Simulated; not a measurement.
# K2CdSe2O6, PBE: a self-consistent calculation at fixed positions

Program: an electronic-structure code (development build), plane waves with its own PAW datasets. The cell is a slab in vacuum. It was generated, and needn't be a real material.

## Input

Lengths are in Å, energies in eV and positions fractional. Keys for the starting density, mixing and convergence are left out.

```yaml
crystal:
  lattice:
    - [7.210228, 0.0, 0.0]
    - [-2.337261, -5.306135, 0.0]
    - [0.0, 0.0, 20.86697177]
  atoms:
    - { symbol: K, position: [0.362591, 0.931125, 0.45289062] }
    - { symbol: K, position: [0.466684, 0.46856, 0.54978525] }
    - { symbol: Cd, position: [0.910161, 0.197636, 0.50022729] }
    - { symbol: Se, position: [0.84392, 0.668677, 0.40734229] }
    - { symbol: Se, position: [0.971664, 0.73487, 0.59265771] }
    - { symbol: O, position: [0.711315, 0.374821, 0.43744407] }
    - { symbol: O, position: [0.712528, 0.831074, 0.43615912] }
    - { symbol: O, position: [0.619709, 0.049244, 0.56803456] }
    - { symbol: O, position: [0.09892, 0.02777, 0.56366449] }
    - { symbol: O, position: [0.198096, 0.343758, 0.43186225] }
    - { symbol: O, position: [0.106461, 0.558445, 0.56391339] }
kpoints:
  mp_grid: { grid: [3, 4, 1], shift: [0.0, 0.5, 0.0] }
magnetization:
  spin_polarized: false
scf:
  occupations: { method: gaussian, width: 0.0105 }
  lower_state_search: "off"
hamiltonian:
  pseudopotentials: { kind: paw }
  xc: pbe
efield:
  axis: 3
  dipole_correction: true
basis:
  ecutwfc: 420
```

## Result

- Free energy: -25664.3923 eV per cell, -2333.1266 eV per atom (its zero depends on the PAW datasets)
- Energy extrapolated to zero smearing: -25664.3911 eV per cell
- Valence electrons: 106
- k-points at the start of the run: 6
- Spin: not polarised

Electrons near each atom are the smooth valence density's integral over a sphere (radii in Å: K 1.40, Cd 1.40, Se 1.40, O 0.95). The spheres may overlap, only waves up to 11 Å⁻¹ are summed, and the values aren't ionic charges.

| Atom | Electrons |
|---|---|
| K 1 | 7.80 |
| K 2 | 7.80 |
| Cd 3 | 18.54 |
| Se 4 | 16.02 |
| Se 5 | 15.84 |
| O 6 | 5.65 |
| O 7 | 5.66 |
| O 8 | 5.34 |
| O 9 | 5.67 |
| O 10 | 5.33 |
| O 11 | 5.57 |

Long-wave Fourier components of the smooth valence density, as its integral over the cell times exp(-iG·r), in electrons:

| h k l | d, Å | Re | Im |
|---|---|---|---|
| 0 0 1 | 20.867 | -96.0 | 0.21 |
| 0 0 2 | 10.434 | 69.4 | -0.35 |
| 0 0 3 | 6.956 | -34.4 | 0.37 |
| 1 0 0 | 6.598 | 28.9 | 19.4 |
| 1 0 1 | 6.291 | -18.5 | -12.5 |
| 1 0 -1 | 6.291 | -32.2 | -21.6 |
| 1 0 2 | 5.577 | 4.66 | 3.25 |
| 1 0 -2 | 5.577 | 27.7 | 18.6 |
| 1 -1 0 | 5.311 | 3.10 | -6.51 |
| 0 1 0 | 5.306 | -1.56 | 6.10 |
| 0 0 4 | 5.217 | 1.15 | -0.27 |
| 1 -1 1 | 5.146 | -1.22 | -0.32 |
| 1 -1 -1 | 5.146 | -2.60 | 5.66 |
| 0 1 1 | 5.143 | -0.57 | 0.83 |

This state isn't known to be the ground state.
